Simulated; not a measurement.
# Au2ErSi2, PBE: a self-consistent calculation at fixed positions

Program: an electronic-structure code (development build), plane waves with its own PAW datasets. The cell matches entry 1510395 of the Crystallography Open Database, at 1.035 times its volume per atom.

## Input

Lengths are in Å, energies in eV and positions fractional. Keys for the starting density, mixing and convergence are left out.

```yaml
crystal:
  lattice:
    - [0.0, 4.293036, 0.0]
    - [4.293036, 0.0, 0.0]
    - [2.146518, 2.146518, -5.143753]
  atoms:
    - { symbol: Au, position: [0.75, 0.25, 0.5] }
    - { symbol: Au, position: [0.25, 0.75, 0.5] }
    - { symbol: Er, position: [0.0, 0.0, 0.0] }
    - { symbol: Si, position: [0.39, 0.39, 0.22] }
    - { symbol: Si, position: [0.61, 0.61, 0.78] }
kpoints:
  mp_grid: { grid: [5, 5, 4], shift: [0.0, 0.0, 0.0] }
magnetization:
  spin_polarized: false
scf:
  occupations: { method: methfessel_paxton, width: 0.0161 }
  lower_state_search: "off"
hamiltonian:
  pseudopotentials: { kind: paw }
  xc: pbe
basis:
  ecutwfc: 420
```

## Result

- Free energy: -39658.6975 eV per cell, -7931.7395 eV per atom (its zero depends on the PAW datasets)
- Energy extrapolated to zero smearing: -39658.6977 eV per cell
- Valence electrons: 68
- k-points at the start of the run: 33
- Spin: not polarised

Electrons near each atom are the smooth valence density's integral over a sphere (radii in Å: Au 1.40, Er 1.40, Si 1.40). The spheres may overlap, only waves up to 11 Å⁻¹ are summed, and the values aren't ionic charges.

| Atom | Electrons |
|---|---|
| Au 1 | 17.99 |
| Au 2 | 17.99 |
| Er 3 | 19.94 |
| Si 4 | 3.56 |
| Si 5 | 3.56 |

Long-wave Fourier components of the smooth valence density, as the integral over the cell of the density times exp(-iG·r), in electrons:

| h k l | d, Å | Re | Im |
|---|---|---|---|
| 0 0 1 | 5.144 | -12.2 | 0.00 |
| 0 1 0 | 3.962 | 13.9 | 0.00 |
| 0 1 1 | 3.962 | 13.9 | 0.00 |
| 1 0 0 | 3.962 | 13.9 | 0.00 |
| 1 0 1 | 3.962 | 13.9 | 0.00 |
| 1 1 1 | 3.036 | -6.82 | 0.00 |
| 1 -1 0 | 3.036 | -6.82 | 0.00 |
| 0 1 2 | 2.679 | 14.1 | 0.00 |
| 0 1 -1 | 2.679 | 14.1 | 0.00 |
| 1 0 2 | 2.679 | 14.1 | 0.00 |
| 1 0 -1 | 2.679 | 14.1 | 0.00 |
| 1 1 0 | 2.614 | 33.9 | 0.00 |
| 1 1 2 | 2.614 | 33.9 | 0.00 |
| 1 -1 1 | 2.614 | 33.9 | 0.00 |

This state isn't known to be the ground state. Spin polarisation was switched off, and a magnetic state may lie much lower.
